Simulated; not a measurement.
# Na2S4Cr2, r2SCAN: a self-consistent calculation at fixed positions

Program: an electronic-structure code (development build), plane waves with its own PAW datasets. The cell matches entry 1538537 of the Crystallography Open Database, at 1.022 times its volume per atom.

## Input

Lengths are in Å, energies in eV and positions fractional. Keys for the starting density, mixing and convergence are left out.

```yaml
crystal:
  lattice:
    - [1.78004624, 1.02771227, 6.54463668]
    - [-3.56009248, 2.05542453, 13.08927337]
    - [0.0, -2.05542453, 6.54463668]
  atoms:
    - { symbol: Na, position: [0.5, 0.25, 0.5] }
    - { symbol: Na, position: [0.5, 0.75, 0.5] }
    - { symbol: S, position: [0.263, 0.1315, 0.263] }
    - { symbol: S, position: [0.263, 0.6315, 0.263] }
    - { symbol: S, position: [0.737, 0.3685, 0.737] }
    - { symbol: S, position: [0.737, 0.8685, 0.737] }
    - { symbol: Cr, position: [0.0, 0.0, 0.0] }
    - { symbol: Cr, position: [0.0, 0.5, 0.0] }
kpoints:
  mp_grid: { grid: [6, 3, 6], shift: [0.0, 0.0, 0.0] }
magnetization:
  spin_polarized: true
scf:
  occupations: { method: fermi_dirac }
hamiltonian:
  pseudopotentials: { kind: paw }
  xc: r2scan
basis:
  ecutwfc: 500
```

## Result

- Free energy: -13375.9309 eV per cell, -1671.9914 eV per atom (its zero depends on the PAW datasets)
- Energy extrapolated to zero smearing: -13375.9308 eV per cell
- Valence electrons: 70
- k-points at the start of the run: 34
- Spin: collinear
- Total spin moment of the cell: about 6.0 μB

Electrons near each atom are the smooth valence density's integral over a sphere (radii in Å: Na 1.40, S 1.32, Cr 1.40). The spheres may overlap, only waves up to 11 Å⁻¹ are summed, and the values aren't ionic charges. The spin moments are the program's own, from other spheres that don't overlap.

| Atom | Electrons | Spin moment, μB |
|---|---|---|
| Na 1 | 8.34 | 0.00 |
| Na 2 | 8.34 | 0.00 |
| S 3 | 5.43 | -0.07 |
| S 4 | 5.43 | -0.07 |
| S 5 | 5.43 | -0.07 |
| S 6 | 5.43 | -0.07 |
| Cr 7 | 13.16 | 2.87 |
| Cr 8 | 13.16 | 2.87 |

Long-wave Fourier components of the smooth valence density, as its integral over the cell times exp(-iG·r), in electrons:

| h k l | d, Å | Re | Im |
|---|---|---|---|
| 1 2 1 | 6.545 | 13.7 | 0.00 |
| 2 4 2 | 3.272 | 22.5 | 0.00 |
| 1 0 0 | 3.046 | 4.52 | 0.00 |
| 0 0 1 | 3.046 | 4.52 | 0.00 |
| 0 2 0 | 3.046 | 4.52 | 0.00 |
| 0 2 1 | 2.942 | 21.4 | 0.00 |
| 1 2 0 | 2.942 | 21.4 | 0.00 |
| 1 0 1 | 2.942 | 21.4 | 0.00 |
| 1 2 2 | 2.611 | 37.0 | 0.00 |
| 2 2 1 | 2.611 | 37.0 | 0.00 |
| 1 4 1 | 2.611 | 37.0 | 0.00 |
| 2 4 1 | 2.425 | 1.24 | 0.00 |
| 1 4 2 | 2.425 | 1.24 | 0.00 |
| 2 2 2 | 2.425 | 1.24 | 0.00 |

This state isn't known to be the ground state.
